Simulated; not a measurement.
# Mg4Pb4Li8, r2SCAN: a self-consistent calculation at fixed positions

Program: an electronic-structure code (development build), plane waves with its own PAW datasets. The cell is strained, with displaced atoms. It was generated, and needn't be a real material.

## Input

Lengths are in Å, energies in eV and positions fractional. Keys for the starting density, mixing and convergence are left out.

```yaml
crystal:
  lattice:
    - [-3.353996, 6.587574, 3.438818]
    - [3.292033, -3.302786, 6.833672]
    - [3.450083, 3.365631, -0.047602]
  atoms:
    - { symbol: Mg, position: [0.010263, 0.012027, 0.999985] }
    - { symbol: Mg, position: [0.962622, 0.517207, 0.528454] }
    - { symbol: Mg, position: [0.495269, 0.730961, 0.758661] }
    - { symbol: Mg, position: [0.495884, 0.24483, 0.205013] }
    - { symbol: Pb, position: [0.302997, 0.348985, 0.896316] }
    - { symbol: Pb, position: [0.236002, 0.86317, 0.409459] }
    - { symbol: Pb, position: [0.738513, 0.093654, 0.59771] }
    - { symbol: Pb, position: [0.76572, 0.623125, 0.09422] }
    - { symbol: Li, position: [0.119361, 0.182379, 0.491248] }
    - { symbol: Li, position: [0.092099, 0.69855, 0.954317] }
    - { symbol: Li, position: [0.635239, 0.900253, 0.198915] }
    - { symbol: Li, position: [0.58517, 0.441894, 0.754573] }
    - { symbol: Li, position: [0.37884, 0.513815, 0.286382] }
    - { symbol: Li, position: [0.392974, 0.057364, 0.800293] }
    - { symbol: Li, position: [0.853463, 0.3118, 0.09286] }
    - { symbol: Li, position: [0.88188, 0.797598, 0.556338] }
kpoints:
  mp_grid: { grid: [3, 3, 4], shift: [0.5, 0.0, 0.0] }
magnetization:
  spin_polarized: false
scf:
  occupations: { method: gaussian, width: 0.22 }
  lower_state_search: "off"
hamiltonian:
  pseudopotentials: { kind: paw }
  xc: r2scan
basis:
  ecutwfc: 500
```

## Result

- Free energy: -57032.4719 eV per cell, -3564.5295 eV per atom (its zero depends on the PAW datasets)
- Energy extrapolated to zero smearing: -57032.4265 eV per cell
- Valence electrons: 120
- k-points at the start of the run: 19
- Spin: not polarised

Electrons near each atom are the smooth valence density's integral over a sphere (radii in Å: Mg 1.40, Pb 1.40, Li 1.40). The spheres may overlap, only waves up to 11 Å⁻¹ are summed, and the values aren't ionic charges.

| Atom | Electrons |
|---|---|
| Mg 1 | 8.79 |
| Mg 2 | 8.82 |
| Mg 3 | 8.79 |
| Mg 4 | 8.94 |
| Pb 5 | 12.30 |
| Pb 6 | 12.13 |
| Pb 7 | 12.15 |
| Pb 8 | 12.24 |
| Li 9 | 2.67 |
| Li 10 | 2.80 |
| Li 11 | 2.76 |
| Li 12 | 3.15 |
| Li 13 | 2.83 |
| Li 14 | 2.84 |
| Li 15 | 2.66 |
| Li 16 | 2.85 |

Long-wave Fourier components of the smooth valence density, as the integral over the cell of the density times exp(-iG·r), in electrons:

| h k l | d, Å | Re | Im |
|---|---|---|---|
| 0 1 0 | 8.189 | 1.12 | 1.45 |
| 1 0 0 | 7.780 | -3.28 | 2.20 |
| 1 -1 0 | 6.090 | 6.34 | -8.94 |
| 1 1 0 | 5.277 | -0.01 | 4.06 |
| 0 0 1 | 4.644 | 3.23 | 2.84 |
| 1 0 1 | 4.561 | -4.55 | -3.40 |
| 0 1 1 | 4.104 | -7.49 | -5.43 |
| 0 2 0 | 4.094 | -1.11 | -3.65 |
| 1 -1 1 | 4.069 | 9.73 | -2.31 |
| 0 1 -1 | 3.978 | -8.14 | -5.14 |
| 1 1 1 | 3.906 | -4.19 | 0.25 |
| 2 0 0 | 3.890 | -3.12 | 8.47 |
| 1 -2 0 | 3.857 | -7.07 | 12.7 |
| 2 -1 0 | 3.725 | -7.67 | -10.4 |

This state isn't known to be the ground state.
